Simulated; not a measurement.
# Mg2Ga4S, revPBE: a self-consistent calculation at fixed positions

Program: an electronic-structure code (development build), plane waves with its own PAW datasets. The cell is a crystal's, with a point defect. It was generated, and needn't be a real material.

## Input

Lengths are in Å, energies in eV and positions fractional. Keys for the starting density, mixing and convergence are left out.

```yaml
crystal:
  lattice:
    - [4.607521, 0.031569, -0.003816]
    - [-2.276421, 3.981992, 0.010351]
    - [-0.006134, 0.015673, 7.483551]
  atoms:
    - { symbol: Mg, position: [0.005928, 0.008775, 0.254491] }
    - { symbol: Mg, position: [0.984769, 0.986078, 0.749506] }
    - { symbol: Ga, position: [0.310464, 0.654872, 0.460008] }
    - { symbol: Ga, position: [0.667844, 0.348631, 0.944598] }
    - { symbol: Ga, position: [0.323011, 0.669374, 0.051147] }
    - { symbol: Ga, position: [0.6701, 0.342061, 0.552458] }
    - { symbol: S, position: [0.499735, 0.590831, 0.715932] }
kpoints:
  mp_grid: { grid: [5, 5, 3], shift: [0.5, 0.0, 0.5] }
magnetization:
  spin_polarized: false
scf:
  occupations: { method: fermi_dirac }
  lower_state_search: "off"
hamiltonian:
  pseudopotentials: { kind: paw }
  xc: revpbe
basis:
  ecutwfc: 420
```

## Result

- Free energy: -19902.4303 eV per cell, -2843.2043 eV per atom (its zero depends on the PAW datasets)
- Energy extrapolated to zero smearing: -19902.3908 eV per cell
- Valence electrons: 78
- k-points at the start of the run: 38
- Spin: not polarised

Electrons near each atom are the smooth valence density's integral over a sphere (radii in Å: Mg 1.40, Ga 1.40, S 1.32). The spheres may overlap, only waves up to 11 Å⁻¹ are summed, and the values aren't ionic charges.

| Atom | Electrons |
|---|---|
| Mg 1 | 8.70 |
| Mg 2 | 9.19 |
| Ga 3 | 12.12 |
| Ga 4 | 11.95 |
| Ga 5 | 11.81 |
| Ga 6 | 12.24 |
| S 7 | 5.93 |

Long-wave Fourier components of the smooth valence density, as its integral over the cell times exp(-iG·r), in electrons:

| h k l | d, Å | Re | Im |
|---|---|---|---|
| 0 0 1 | 7.484 | -1.71 | 6.29 |
| 1 0 0 | 4.016 | -6.60 | -0.30 |
| 0 1 0 | 3.998 | -10.0 | 2.82 |
| 1 -1 0 | 3.968 | -2.03 | 0.84 |
| 0 0 2 | 3.742 | 14.1 | -1.94 |
| 1 0 1 | 3.539 | -12.1 | -3.77 |
| 1 0 -1 | 3.538 | 11.7 | 4.51 |
| 0 1 1 | 3.532 | 8.21 | -3.31 |
| 0 1 -1 | 3.520 | -6.40 | 3.65 |
| 1 -1 -1 | 3.511 | -8.99 | -3.69 |
| 1 -1 1 | 3.501 | 8.40 | 2.11 |
| 1 0 2 | 2.738 | -24.6 | -0.12 |
| 0 1 2 | 2.737 | -25.1 | 0.79 |
| 1 0 -2 | 2.737 | -22.8 | -3.79 |

This state isn't known to be the ground state.
